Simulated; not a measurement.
# Sn2S4N4C4Co, PBE: a self-consistent calculation at fixed positions

Program: an electronic-structure code (development build), plane waves with its own PAW datasets. The cell is a crystal's, with a point defect. It was generated, and needn't be a real material.

## Input

Lengths are in Å, energies in eV and positions fractional. Keys for the starting density, mixing and convergence are left out.

```yaml
crystal:
  lattice:
    - [5.0628, -0.04847, -0.169359]
    - [-0.387172, 5.916477, -0.034228]
    - [-1.671058, -2.06085, 10.494167]
  atoms:
    - { symbol: Sn, position: [0.679465, 0.186168, 0.248855] }
    - { symbol: Sn, position: [0.297611, 0.818186, 0.754062] }
    - { symbol: S, position: [0.242533, 0.870744, 0.095173] }
    - { symbol: S, position: [0.761086, 0.1393, 0.90549] }
    - { symbol: S, position: [0.121801, 0.308786, 0.636723] }
    - { symbol: S, position: [0.872183, 0.713184, 0.372989] }
    - { symbol: "N", position: [0.377319, 0.419766, 0.148913] }
    - { symbol: "N", position: [0.622856, 0.591331, 0.847216] }
    - { symbol: "N", position: [0.425972, 0.236973, 0.402681] }
    - { symbol: "N", position: [0.602764, 0.773357, 0.601039] }
    - { symbol: C, position: [0.318575, 0.60837, 0.132296] }
    - { symbol: C, position: [0.686569, 0.407112, 0.872794] }
    - { symbol: C, position: [0.308947, 0.24616, 0.490425] }
    - { symbol: C, position: [0.682105, 0.731088, 0.489465] }
    - { symbol: Co, position: [0.74219, 0.697996, 0.083085] }
kpoints:
  mp_grid: { grid: [4, 3, 2], shift: [0.0, 0.0, 0.5] }
magnetization:
  spin_polarized: false
scf:
  occupations: { method: fermi_dirac }
  lower_state_search: "off"
hamiltonian:
  pseudopotentials: { kind: paw }
  xc: pbe
basis:
  ecutwfc: 420
```

## Result

- Free energy: -23313.6604 eV per cell, -1554.2440 eV per atom (its zero depends on the PAW datasets)
- Energy extrapolated to zero smearing: -23313.5386 eV per cell
- Valence electrons: 105
- k-points at the start of the run: 12
- Spin: not polarised

Electrons near each atom are the smooth valence density's integral over a sphere (radii in Å: Sn 1.40, S 1.32, N 1.02, C 1.06, Co 1.39). The spheres may overlap, only waves up to 11 Å⁻¹ are summed, and the values aren't ionic charges.

| Atom | Electrons |
|---|---|
| Sn 1 | 11.99 |
| Sn 2 | 11.88 |
| S 3 | 5.48 |
| S 4 | 5.41 |
| S 5 | 5.10 |
| S 6 | 5.45 |
| N 7 | 5.20 |
| N 8 | 5.18 |
| N 9 | 5.23 |
| N 10 | 4.93 |
| C 11 | 4.60 |
| C 12 | 4.50 |
| C 13 | 4.33 |
| C 14 | 4.18 |
| Co 15 | 16.08 |

Long-wave Fourier components of the smooth valence density, as its integral over the cell times exp(-iG·r), in electrons:

| h k l | d, Å | Re | Im |
|---|---|---|---|
| 0 0 1 | 10.415 | 11.8 | -8.38 |
| 0 1 0 | 5.789 | -4.46 | 14.9 |
| 0 1 -1 | 5.563 | 3.49 | 10.3 |
| 0 0 2 | 5.208 | -6.07 | -12.1 |
| 1 0 0 | 4.947 | -20.4 | 15.3 |
| 1 0 -1 | 4.867 | -17.1 | 9.71 |
| 0 1 1 | 4.673 | -14.6 | 14.4 |
| 0 1 -2 | 4.335 | -22.3 | 2.65 |
| 1 0 1 | 4.154 | 13.4 | 13.9 |
| 1 0 -2 | 4.016 | 9.83 | 7.96 |
| 1 -1 0 | 3.990 | 7.51 | -5.43 |
| 1 -1 -1 | 3.755 | 8.00 | 3.79 |
| 1 -1 1 | 3.697 | -6.00 | -9.57 |
| 1 1 -1 | 3.697 | -11.6 | -11.6 |

This state isn't known to be the ground state.
